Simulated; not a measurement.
# Ni2O6La2, r2SCAN: a self-consistent calculation at fixed positions

Program: an electronic-structure code (development build), plane waves with its own PAW datasets. The cell is a known structure type with other elements put in, at an estimated volume. It was generated, and needn't be a real material.

## Input

Lengths are in Å, energies in eV and positions fractional. Keys for the starting density, mixing and convergence are left out.

```yaml
crystal:
  lattice:
    - [0.0, 3.88120704, 3.88120704]
    - [3.88120704, 0.0, 3.88120704]
    - [3.88120704, 3.88120704, 0.0]
  atoms:
    - { symbol: Ni, position: [0.0, 0.0, 0.0], spin: 3.0 }
    - { symbol: Ni, position: [0.5, 0.5, 0.5], spin: 3.0 }
    - { symbol: O, position: [0.75, 0.25, 0.25] }
    - { symbol: O, position: [0.25, 0.75, 0.75] }
    - { symbol: O, position: [0.25, 0.75, 0.25] }
    - { symbol: O, position: [0.75, 0.25, 0.75] }
    - { symbol: O, position: [0.25, 0.25, 0.75] }
    - { symbol: O, position: [0.75, 0.75, 0.25] }
    - { symbol: La, position: [0.25, 0.25, 0.25] }
    - { symbol: La, position: [0.75, 0.75, 0.75] }
kpoints:
  mp_grid: { grid: [4, 4, 4], shift: [0.0, 0.0, 0.0] }
magnetization:
  spin_polarized: true
scf:
  occupations: { method: fermi_dirac }
hamiltonian:
  pseudopotentials: { kind: paw }
  xc: r2scan
basis:
  ecutwfc: 500
```

## Result

- Free energy: -27640.3399 eV per cell, -2764.0340 eV per atom (its zero depends on the PAW datasets)
- Energy extrapolated to zero smearing: -27640.3104 eV per cell
- Valence electrons: 94
- k-points at the start of the run: 8
- Spin: collinear
- Total spin moment of the cell: about 2.0 μB

Electrons near each atom are the smooth valence density's integral over a sphere (radii in Å: Ni 1.38, O 0.95, La 1.40). The spheres may overlap, only waves up to 11 Å⁻¹ are summed, and the values aren't ionic charges. The spin moments are the program's own, from other spheres that don't overlap.

| Atom | Electrons | Spin moment, μB |
|---|---|---|
| Ni 1 | 18.49 | 1.03 |
| Ni 2 | 18.49 | 1.03 |
| O 3 | 5.70 | -0.03 |
| O 4 | 5.70 | -0.03 |
| O 5 | 5.70 | -0.03 |
| O 6 | 5.70 | -0.03 |
| O 7 | 5.70 | -0.03 |
| O 8 | 5.70 | -0.03 |
| La 9 | 8.04 | 0.00 |
| La 10 | 8.04 | 0.00 |

Long-wave Fourier components of the smooth valence density, as its integral over the cell times exp(-iG·r), in electrons:

| h k l | d, Å | Re | Im |
|---|---|---|---|
| 0 1 1 | 3.881 | 28.5 | 0.00 |
| 1 0 1 | 3.881 | 28.5 | 0.00 |
| 1 1 0 | 3.881 | 28.5 | 0.00 |
| 1 2 1 | 2.744 | 23.9 | 0.00 |
| 2 1 1 | 2.744 | 23.9 | 0.00 |
| 1 1 2 | 2.744 | 23.9 | 0.00 |
| 1 -1 0 | 2.744 | 23.9 | 0.00 |
| 0 1 -1 | 2.744 | 23.9 | 0.00 |
| 1 0 -1 | 2.744 | 23.9 | 0.00 |
| 2 2 2 | 2.241 | -2.48 | 0.00 |
| 0 2 0 | 2.241 | -2.48 | 0.00 |
| 2 0 0 | 2.241 | -2.48 | 0.00 |
| 0 0 2 | 2.241 | -2.48 | 0.00 |
| 0 2 2 | 1.941 | 40.1 | 0.00 |

This state isn't known to be the ground state.
